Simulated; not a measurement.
# Au3Ge2Mg3, a composed functional: a self-consistent calculation at fixed positions

Program: an electronic-structure code (development build), plane waves with its own PAW datasets. The cell is a crystal's, with a point defect. It was generated, and needn't be a real material.

## Input

Lengths are in Å, energies in eV and positions fractional. Keys for the starting density, mixing and convergence are left out.

```yaml
crystal:
  lattice:
    - [7.560488, 0.046399, -0.009081]
    - [-3.740061, 6.494808, 0.01206]
    - [-0.004158, 0.003976, 3.471885]
  atoms:
    - { symbol: Au, position: [0.024914, 0.009413, 0.963777] }
    - { symbol: Au, position: [0.323058, 0.642906, 0.506169] }
    - { symbol: Au, position: [0.678757, 0.349173, 0.476512] }
    - { symbol: Ge, position: [0.279124, 0.982013, 0.507148] }
    - { symbol: Ge, position: [0.965678, 0.265709, 0.531728] }
    - { symbol: Mg, position: [0.626068, 0.017391, 0.974519] }
    - { symbol: Mg, position: [0.393941, 0.362475, 0.0133] }
    - { symbol: Mg, position: [0.986616, 0.610946, 0.936654] }
kpoints:
  mp_grid: { grid: [3, 3, 5], shift: [0.0, 0.0, 0.0] }
magnetization:
  spin_polarized: false
scf:
  occupations: { method: fermi_dirac }
  lower_state_search: "off"
hamiltonian:
  pseudopotentials: { kind: paw }
  xc:
    exchange: { pbe: { weight: 1.0, kappa: 0.956, mu: 0.1838 } }
    correlation: pbesol
basis:
  ecutwfc: 420
```

## Result

- Free energy: -53668.3873 eV per cell, -6708.5484 eV per atom (its zero depends on the PAW datasets)
- Energy extrapolated to zero smearing: -53668.3232 eV per cell
- Valence electrons: 115
- k-points at the start of the run: 23
- Spin: not polarised

Electrons near each atom are the smooth valence density's integral over a sphere (radii in Å: Au 1.40, Ge 1.40, Mg 1.40). The spheres may overlap, only waves up to 11 Å⁻¹ are summed, and the values aren't ionic charges.

| Atom | Electrons |
|---|---|
| Au 1 | 17.90 |
| Au 2 | 17.80 |
| Au 3 | 17.93 |
| Ge 4 | 12.85 |
| Ge 5 | 12.88 |
| Mg 6 | 8.84 |
| Mg 7 | 8.88 |
| Mg 8 | 8.90 |

Long-wave Fourier components of the smooth valence density, as its integral over the cell times exp(-iG·r), in electrons:

| h k l | d, Å | Re | Im |
|---|---|---|---|
| 1 0 0 | 6.575 | 7.55 | -10.7 |
| 0 1 0 | 6.518 | 3.96 | -14.8 |
| 1 -1 0 | 6.505 | -10.6 | -3.70 |
| 1 1 0 | 3.787 | 30.5 | -5.77 |
| 2 -1 0 | 3.780 | 14.9 | -7.21 |
| 1 -2 0 | 3.747 | 17.2 | 2.32 |
| 0 0 1 | 3.472 | -12.2 | 7.57 |
| 2 0 0 | 3.288 | 4.97 | 5.18 |
| 0 2 0 | 3.259 | 12.8 | 0.81 |
| 2 -2 0 | 3.253 | -10.7 | -4.49 |
| 1 0 -1 | 3.071 | 9.30 | -0.57 |
| 1 0 1 | 3.069 | 11.3 | 14.4 |
| 0 1 1 | 3.067 | 12.7 | 9.04 |
| 1 -1 -1 | 3.067 | 26.9 | -2.08 |

This state isn't known to be the ground state.
